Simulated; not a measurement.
# Ge2Ag2Nd2, r2SCAN: a self-consistent calculation at fixed positions

Program: an electronic-structure code (development build), plane waves with its own PAW datasets. The cell is a known structure type with other elements put in, then strained and with its atoms displaced. It was generated, and needn't be a real material.

## Input

Lengths are in Å, energies in eV and positions fractional. Keys for the starting density, mixing and convergence are left out.

```yaml
crystal:
  lattice:
    - [2.388481, 3.83968, 0.027728]
    - [-2.38187, 3.835863, -0.018744]
    - [0.080503, 0.008985, 7.541067]
  atoms:
    - { symbol: Ge, position: [0.389599, 0.357174, 0.438324] }
    - { symbol: Ge, position: [0.661696, 0.66516, 0.963414] }
    - { symbol: Ag, position: [0.291061, 0.342063, 0.007248] }
    - { symbol: Ag, position: [0.638642, 0.625662, 0.497565] }
    - { symbol: Nd, position: [0.068914, 0.954609, 0.29603] }
    - { symbol: Nd, position: [0.003844, 0.071585, 0.777396] }
kpoints:
  mp_grid: { grid: [5, 5, 3], shift: [0.5, 0.0, 0.5] }
magnetization:
  spin_polarized: false
scf:
  occupations: { method: fermi_dirac, width: 0.0158 }
  lower_state_search: standard
hamiltonian:
  pseudopotentials: { kind: paw }
  xc: r2scan
basis:
  ecutwfc: 500
```

## Result

- Free energy: -38498.5800 eV per cell, -6416.4300 eV per atom (its zero depends on the PAW datasets)
- Energy extrapolated to zero smearing: -38498.5591 eV per cell
- Valence electrons: 94
- k-points at the start of the run: 38
- Spin: not polarised

Electrons near each atom are the smooth valence density's integral over a sphere (radii in Å: Ge 1.40, Ag 1.40, Nd 1.40). The spheres may overlap, only waves up to 11 Å⁻¹ are summed, and the values aren't ionic charges.

| Atom | Electrons |
|---|---|
| Ge 1 | 13.69 |
| Ge 2 | 13.05 |
| Ag 3 | 18.24 |
| Ag 4 | 18.54 |
| Nd 5 | 11.60 |
| Nd 6 | 11.57 |

Long-wave Fourier components of the smooth valence density, as its integral over the cell times exp(-iG·r), in electrons:

| h k l | d, Å | Re | Im |
|---|---|---|---|
| 0 0 1 | 7.540 | -0.76 | -2.73 |
| 1 0 0 | 4.054 | -11.3 | -4.63 |
| 0 1 0 | 4.048 | -15.1 | -2.40 |
| 1 1 0 | 3.838 | -0.61 | -7.59 |
| 0 0 2 | 3.770 | 31.7 | 19.2 |
| 1 0 1 | 3.599 | -1.26 | -5.31 |
| 0 1 -1 | 3.591 | 2.27 | -7.95 |
| 1 0 -1 | 3.543 | 15.0 | -11.3 |
| 0 1 1 | 3.543 | 2.01 | -4.86 |
| 1 1 1 | 3.423 | -4.85 | 3.77 |
| 1 1 -1 | 3.417 | -22.2 | 6.03 |
| 1 0 2 | 2.787 | -29.4 | 0.43 |
| 0 1 -2 | 2.781 | -33.2 | 2.43 |
| 0 1 2 | 2.737 | -32.1 | 0.42 |

This state isn't known to be the ground state.
